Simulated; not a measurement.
# C2O2Cu, r2SCAN with spin-orbit coupling: a self-consistent calculation at fixed positions

Program: an electronic-structure code (development build), plane waves with its own PAW datasets. The cell is a known structure type with other elements put in, then strained and with its atoms displaced. It was generated, and needn't be a real material.

## Input

Lengths are in Å, energies in eV and positions fractional. Keys for the starting density, mixing and convergence are left out.

```yaml
crystal:
  lattice:
    - [0.005588, 2.672757, -0.000378]
    - [3.407399, 0.007146, 0.003386]
    - [1.702148, 1.340572, -4.383234]
  atoms:
    - { symbol: C, position: [0.711143, 0.711146, 0.564157] }
    - { symbol: C, position: [0.275056, 0.28306, 0.447132] }
    - { symbol: O, position: [0.657696, 0.135959, 0.723629] }
    - { symbol: O, position: [0.361133, 0.858126, 0.28226] }
    - { symbol: Cu, position: [0.995343, 0.003952, 0.999681], spin: 1, spin_axis: [0.34812, 0.27417, -0.89646] }
kpoints:
  mp_grid: { grid: [7, 6, 4], shift: [0.5, 0.5, 0.0] }
magnetization:
  noncollinear: true
  spin_orbit: true
scf:
  occupations: { method: cold, width: 0.0129 }
hamiltonian:
  pseudopotentials: { kind: paw_fr }
  xc: r2scan
basis:
  ecutwfc: 500
```

## Result

- Free energy: -8250.4571 eV per cell, -1650.0914 eV per atom (its zero depends on the PAW datasets)
- Energy extrapolated to zero smearing: -8250.4571 eV per cell
- Valence electrons: 39
- k-points at the start of the run: 168
- Spin: spinor wavefunctions
- Total spin moment of the cell: about (0.0, 0.0, 0.1) μB

Electrons near each atom are the smooth valence density's integral over a sphere (radii in Å: C 1.06, O 0.95, Cu 1.40). The spheres may overlap, only waves up to 11 Å⁻¹ are summed, and the values aren't ionic charges. The spin moments are the program's own, under a smooth weight round each atom that overlaps its neighbours', so an atom can show some of a neighbour's spin and they needn't add up to the total.

| Atom | Electrons | Spin moment (x, y, z), μB |
|---|---|---|
| C 1 | 3.46 | -0.02, -0.01, 0.04 |
| C 2 | 3.48 | -0.02, -0.01, 0.05 |
| O 3 | 5.83 | -0.01, -0.01, 0.02 |
| O 4 | 5.80 | -0.01, -0.01, 0.02 |
| Cu 5 | 20.26 | 0.00, 0.00, 0.01 |

Long-wave Fourier components of the smooth valence density, as its integral over the cell times exp(-iG·r), in electrons:

| h k l | d, Å | Re | Im |
|---|---|---|---|
| 0 0 1 | 4.385 | 9.17 | 0.26 |
| 0 1 0 | 3.178 | 19.6 | -0.28 |
| 0 1 1 | 3.174 | 19.9 | -0.33 |
| 1 0 1 | 2.557 | 7.58 | 0.83 |
| 1 0 0 | 2.556 | 8.06 | 0.62 |
| 0 1 -1 | 2.221 | 8.09 | -0.46 |
| 0 1 2 | 2.216 | 7.87 | -0.22 |
| 0 0 2 | 2.192 | 7.81 | 0.15 |
| 1 1 1 | 2.107 | 8.01 | 0.51 |
| 1 -1 0 | 2.099 | 7.98 | 1.18 |
| 1 0 2 | 1.973 | 17.4 | -0.10 |
| 1 0 -1 | 1.972 | 17.8 | 0.22 |
| 1 1 0 | 1.900 | 10.5 | -0.07 |
| 1 1 2 | 1.899 | 9.92 | 0.07 |

This state isn't known to be the ground state.
